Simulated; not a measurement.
# FSr2O6Co, PBEsol +U: a self-consistent calculation at fixed positions

Program: an electronic-structure code (development build), plane waves with its own PAW datasets. The cell is a known structure type with other elements put in, then strained and with its atoms displaced. It was generated, and needn't be a real material.

## Input

Lengths are in Å, energies in eV and positions fractional. Keys for the starting density, mixing and convergence are left out.

```yaml
crystal:
  lattice:
    - [-0.01272, 3.887275, 3.822846]
    - [3.861515, -0.028331, 3.838458]
    - [3.832899, 3.87427, 0.000285]
  atoms:
    - { symbol: F, position: [0.038231, 0.985272, 0.972068] }
    - { symbol: Sr, position: [0.262184, 0.256289, 0.215703] }
    - { symbol: Sr, position: [0.749396, 0.722673, 0.772724] }
    - { symbol: O, position: [0.686048, 0.316232, 0.271814] }
    - { symbol: O, position: [0.176631, 0.805229, 0.284069] }
    - { symbol: O, position: [0.213222, 0.738923, 0.756621] }
    - { symbol: O, position: [0.732062, 0.2677, 0.773669] }
    - { symbol: O, position: [0.206905, 0.285888, 0.714838] }
    - { symbol: O, position: [0.758902, 0.740929, 0.259041] }
    - { symbol: Co, position: [0.510915, 0.494081, 0.474118], spin: 3.0 }
kpoints:
  mp_grid: { grid: [4, 4, 4], shift: [0.5, 0.5, 0.5] }
magnetization:
  spin_polarized: true
scf:
  occupations: { method: fermi_dirac }
hamiltonian:
  pseudopotentials: { kind: paw }
  xc: pbesol
  hubbard:
    projectors: all-electron-ortho-atomic
    sites: [{ species: Co, l: d, u_eff: 4.54 }]
    double_counting: amf
basis:
  ecutwfc: 420
```

## Result

- Free energy: -16234.3381 eV per cell, -1623.4338 eV per atom (its zero depends on the PAW datasets)
- Energy extrapolated to zero smearing: -16234.2387 eV per cell
- Valence electrons: 80
- k-points at the start of the run: 32
- Spin: collinear
- Total spin moment of the cell: about 2.7 μB

Electrons near each atom are the smooth valence density's integral over a sphere (radii in Å: F 0.96, Sr 1.40, O 0.95, Co 1.39). The spheres may overlap, only waves up to 11 Å⁻¹ are summed, and the values aren't ionic charges. The spin moments are the program's own, from other spheres that don't overlap.

| Atom | Electrons | Spin moment, μB |
|---|---|---|
| F 1 | 6.48 | 0.08 |
| Sr 2 | 8.06 | 0.00 |
| Sr 3 | 8.11 | 0.00 |
| O 4 | 5.91 | 0.34 |
| O 5 | 5.43 | -0.01 |
| O 6 | 5.45 | 0.44 |
| O 7 | 5.45 | 0.15 |
| O 8 | 5.46 | 0.14 |
| O 9 | 5.48 | 0.17 |
| Co 10 | 18.76 | 0.85 |

Eigenvalues of the Hubbard occupation matrices (spin up; spin down):

- Co 10 3d: 0.53 0.58 0.97 0.98 0.99; 0.40 0.46 0.57 0.68 0.98

Long-wave Fourier components of the smooth valence density, as its integral over the cell times exp(-iG·r), in electrons:

| h k l | d, Å | Re | Im |
|---|---|---|---|
| 0 1 0 | 4.484 | -12.5 | 0.24 |
| 1 0 0 | 4.460 | -6.31 | 0.05 |
| 1 1 1 | 4.441 | -8.81 | -1.61 |
| 0 0 1 | 4.440 | -8.09 | -1.15 |
| 1 0 1 | 3.895 | 16.8 | 3.97 |
| 0 1 1 | 3.853 | 17.1 | 1.49 |
| 1 1 0 | 3.830 | 17.2 | 0.14 |
| 1 -1 0 | 2.754 | 18.7 | -9.89 |
| 0 1 -1 | 2.736 | 16.5 | -0.59 |
| 2 1 1 | 2.726 | 16.7 | -0.07 |
| 1 1 2 | 2.725 | 15.9 | 9.47 |
| 1 2 1 | 2.722 | 16.6 | 1.55 |
| 1 0 -1 | 2.711 | 15.3 | -5.09 |
| 1 -1 1 | 2.353 | -11.2 | -3.55 |

This state isn't known to be the ground state.
